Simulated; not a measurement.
# In12Co4, a composed functional: a self-consistent calculation at fixed positions

Program: an electronic-structure code (development build), plane waves with its own PAW datasets. The cell is a known structure type with other elements put in, at an estimated volume. It was generated, and needn't be a real material.

## Input

Lengths are in Å, energies in eV and positions fractional. Keys for the starting density, mixing and convergence are left out.

```yaml
crystal:
  lattice:
    - [6.819096, 0.0, 0.0]
    - [0.0, 9.491888, 0.0]
    - [0.0, 0.0, 6.261685]
  atoms:
    - { symbol: In, position: [0.17975, 0.06439, 0.17745] }
    - { symbol: In, position: [0.32025, 0.93561, 0.67745] }
    - { symbol: In, position: [0.67975, 0.43561, 0.32255] }
    - { symbol: In, position: [0.82025, 0.56439, 0.82255] }
    - { symbol: In, position: [0.82025, 0.93561, 0.82255] }
    - { symbol: In, position: [0.67975, 0.06439, 0.32255] }
    - { symbol: In, position: [0.32025, 0.56439, 0.67745] }
    - { symbol: In, position: [0.17975, 0.43561, 0.17745] }
    - { symbol: In, position: [0.03218, 0.25, 0.63694] }
    - { symbol: In, position: [0.46782, 0.75, 0.13694] }
    - { symbol: In, position: [0.53218, 0.25, 0.86306] }
    - { symbol: In, position: [0.96782, 0.75, 0.36306] }
    - { symbol: Co, position: [0.3917, 0.25, 0.4477] }
    - { symbol: Co, position: [0.1083, 0.75, 0.9477] }
    - { symbol: Co, position: [0.8917, 0.25, 0.0523] }
    - { symbol: Co, position: [0.6083, 0.75, 0.5523] }
kpoints:
  mp_grid: { grid: [3, 2, 3], shift: [0.5, 0.0, 0.0] }
magnetization:
  spin_polarized: false
scf:
  occupations: { method: fermi_dirac }
  lower_state_search: "off"
hamiltonian:
  pseudopotentials: { kind: paw }
  xc:
    exchange: { pbe: { weight: 1.0, kappa: 0.908, mu: 0.1276 } }
    correlation: pbesol
basis:
  ecutwfc: 420
```

## Result

- Free energy: -86732.4968 eV per cell, -5420.7810 eV per atom (its zero depends on the PAW datasets)
- Energy extrapolated to zero smearing: -86732.2627 eV per cell
- Valence electrons: 224
- k-points at the start of the run: 8
- Spin: not polarised

Electrons near each atom are the smooth valence density's integral over a sphere (radii in Å: In 1.40, Co 1.39). The spheres may overlap, only waves up to 11 Å⁻¹ are summed, and the values aren't ionic charges.

| Atom | Electrons |
|---|---|
| In 1 | 11.31 |
| In 2 | 11.31 |
| In 3 | 11.31 |
| In 4 | 11.31 |
| In 5 | 11.31 |
| In 6 | 11.31 |
| In 7 | 11.31 |
| In 8 | 11.31 |
| In 9 | 11.33 |
| In 10 | 11.33 |
| In 11 | 11.33 |
| In 12 | 11.33 |
| Co 13 | 16.33 |
| Co 14 | 16.33 |
| Co 15 | 16.33 |
| Co 16 | 16.33 |

Long-wave Fourier components of the smooth valence density, as its integral over the cell times exp(-iG·r), in electrons:

| h k l | d, Å | Re | Im |
|---|---|---|---|
| 0 1 1 | 5.227 | -17.6 | 0.00 |
| 0 1 -1 | 5.227 | 17.6 | 0.00 |
| 0 2 0 | 4.746 | -44.5 | 0.00 |
| 1 0 1 | 4.612 | 33.3 | 0.00 |
| 1 0 -1 | 4.612 | 33.3 | 0.00 |
| 1 1 1 | 4.148 | 27.5 | 0.00 |
| 1 1 -1 | 4.148 | 27.5 | 0.00 |
| 1 -1 1 | 4.148 | -27.5 | 0.00 |
| 1 -1 -1 | 4.148 | -27.5 | 0.00 |
| 2 0 0 | 3.409 | -0.53 | 0.00 |
| 1 2 1 | 3.308 | -9.55 | 0.00 |
| 1 2 -1 | 3.308 | -9.55 | 0.00 |
| 1 -2 1 | 3.308 | -9.55 | 0.00 |
| 1 -2 -1 | 3.308 | -9.55 | 0.00 |

This state isn't known to be the ground state.
